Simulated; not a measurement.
# Sb2Ag2Mg2, PBEsol with spin-orbit coupling: a self-consistent calculation at fixed positions

Program: an electronic-structure code (development build), plane waves with its own PAW datasets. The cell matches entry 1543080 of the Crystallography Open Database, at 1.044 times its volume per atom.

## Input

Lengths are in Å, energies in eV and positions fractional. Keys for the starting density, mixing and convergence are left out.

```yaml
crystal:
  lattice:
    - [4.483314, 0.0, 0.0]
    - [0.0, 4.483314, 0.0]
    - [0.0, 0.0, 6.988432]
  atoms:
    - { symbol: Sb, position: [0.25, 0.25, 0.7292] }
    - { symbol: Sb, position: [0.75, 0.75, 0.2708] }
    - { symbol: Ag, position: [0.75, 0.25, 0.0] }
    - { symbol: Ag, position: [0.25, 0.75, 0.0] }
    - { symbol: Mg, position: [0.25, 0.25, 0.333] }
    - { symbol: Mg, position: [0.75, 0.75, 0.667] }
kpoints:
  mp_grid: { grid: [4, 4, 3], shift: [0.5, 0.5, 0.0] }
magnetization:
  noncollinear: true
  spin_orbit: true
scf:
  occupations: { method: fermi_dirac }
hamiltonian:
  pseudopotentials: { kind: paw_fr }
  xc: pbesol
basis:
  ecutwfc: 420
```

## Result

- Free energy: -31695.3963 eV per cell, -5282.5661 eV per atom (its zero depends on the PAW datasets)
- Energy extrapolated to zero smearing: -31695.3776 eV per cell
- Valence electrons: 88
- k-points at the start of the run: 6
- Spin: spinor wavefunctions, with every site's spin moment under 0.01 μB

Electrons near each atom are the smooth valence density's integral over a sphere (radii in Å: Sb 1.40, Ag 1.40, Mg 1.40). The spheres may overlap, only waves up to 11 Å⁻¹ are summed, and the values aren't ionic charges.

| Atom | Electrons |
|---|---|
| Sb 1 | 13.17 |
| Sb 2 | 13.17 |
| Ag 3 | 18.03 |
| Ag 4 | 18.03 |
| Mg 5 | 8.76 |
| Mg 6 | 8.76 |

Long-wave Fourier components of the smooth valence density, as the integral over the cell of the density times exp(-iG·r), in electrons:

| h k l | d, Å | Re | Im |
|---|---|---|---|
| 0 0 1 | 6.988 | 22.4 | 0.00 |
| 0 1 1 | 3.773 | 7.49 | 0.00 |
| 0 1 -1 | 3.773 | -7.49 | 0.00 |
| 1 0 1 | 3.773 | 7.49 | 0.00 |
| 1 0 -1 | 3.773 | -7.49 | 0.00 |
| 0 0 2 | 3.494 | 1.02 | 0.00 |
| 1 1 0 | 3.170 | -6.70 | 0.00 |
| 1 -1 0 | 3.170 | 6.70 | 0.00 |
| 1 1 1 | 2.887 | 33.7 | 0.00 |
| 1 1 -1 | 2.887 | 33.7 | 0.00 |
| 1 -1 1 | 2.887 | -33.7 | 0.00 |
| 1 -1 -1 | 2.887 | -33.7 | 0.00 |
| 0 1 2 | 2.756 | 7.36 | 0.00 |
| 0 1 -2 | 2.756 | -7.36 | 0.00 |

This state isn't known to be the ground state.
